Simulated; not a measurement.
# MnAgF3, a composed functional: a self-consistent calculation at fixed positions

Program: an electronic-structure code (development build), plane waves with its own PAW datasets. The cell is a known structure type with other elements put in, at an estimated volume. It was generated, and needn't be a real material.

## Input

Lengths are in Å, energies in eV and positions fractional. Keys for the starting density, mixing and convergence are left out.

```yaml
crystal:
  lattice:
    - [3.861914, 0.0, 0.0]
    - [0.0, 3.861914, 0.0]
    - [0.0, 0.0, 3.861914]
  atoms:
    - { symbol: Mn, position: [0.5, 0.5, 0.5], spin: 4.5 }
    - { symbol: Ag, position: [0.0, 0.0, 0.0] }
    - { symbol: F, position: [0.5, 0.5, 0.0] }
    - { symbol: F, position: [0.0, 0.5, 0.5] }
    - { symbol: F, position: [0.5, 0.0, 0.5] }
kpoints:
  mp_grid: { grid: [5, 5, 5], shift: [0, 0, 0] }
magnetization:
  spin_polarized: true
scf:
  occupations: { method: fermi_dirac, width: 0.0114 }
hamiltonian:
  pseudopotentials: { kind: paw }
  xc: { exchange: pbesol, correlation: pbesol, exx: { coeff: 0.365 } }
basis:
  ecutwfc: 420
```

## Result

- Free energy: -13847.7288 eV per cell, -2769.5458 eV per atom (its zero depends on the PAW datasets)
- Energy extrapolated to zero smearing: -13847.7288 eV per cell
- Valence electrons: 55
- k-points at the start of the run: 10
- Spin: collinear
- Total spin moment of the cell: about 5.0 μB

Electrons near each atom are the smooth valence density's integral over a sphere (radii in Å: Mn 1.40, Ag 1.40, F 0.96). The spheres may overlap, only waves up to 11 Å⁻¹ are summed, and the values aren't ionic charges. The spin moments are the program's own, from other spheres that don't overlap.

| Atom | Electrons | Spin moment, μB |
|---|---|---|
| Mn 1 | 15.34 | 4.08 |
| Ag 2 | 17.73 | 0.00 |
| F 3 | 6.84 | 0.09 |
| F 4 | 6.84 | 0.09 |
| F 5 | 6.84 | 0.09 |

Long-wave Fourier components of the smooth valence density, as the integral over the cell of the density times exp(-iG·r), in electrons:

| h k l | d, Å | Re | Im |
|---|---|---|---|
| 0 0 1 | 3.862 | -3.19 | 0.00 |
| 0 1 0 | 3.862 | -3.19 | 0.00 |
| 1 0 0 | 3.862 | -3.19 | 0.00 |
| 0 1 1 | 2.731 | 16.4 | 0.00 |
| 0 1 -1 | 2.731 | 16.4 | 0.00 |
| 1 0 1 | 2.731 | 16.4 | 0.00 |
| 1 0 -1 | 2.731 | 16.4 | 0.00 |
| 1 1 0 | 2.731 | 16.4 | 0.00 |
| 1 -1 0 | 2.731 | 16.4 | 0.00 |
| 1 1 1 | 2.230 | 14.8 | 0.00 |
| 1 1 -1 | 2.230 | 14.8 | 0.00 |
| 1 -1 1 | 2.230 | 14.8 | 0.00 |
| 1 -1 -1 | 2.230 | 14.8 | 0.00 |
| 0 0 2 | 1.931 | 27.2 | 0.00 |

This state isn't known to be the ground state.
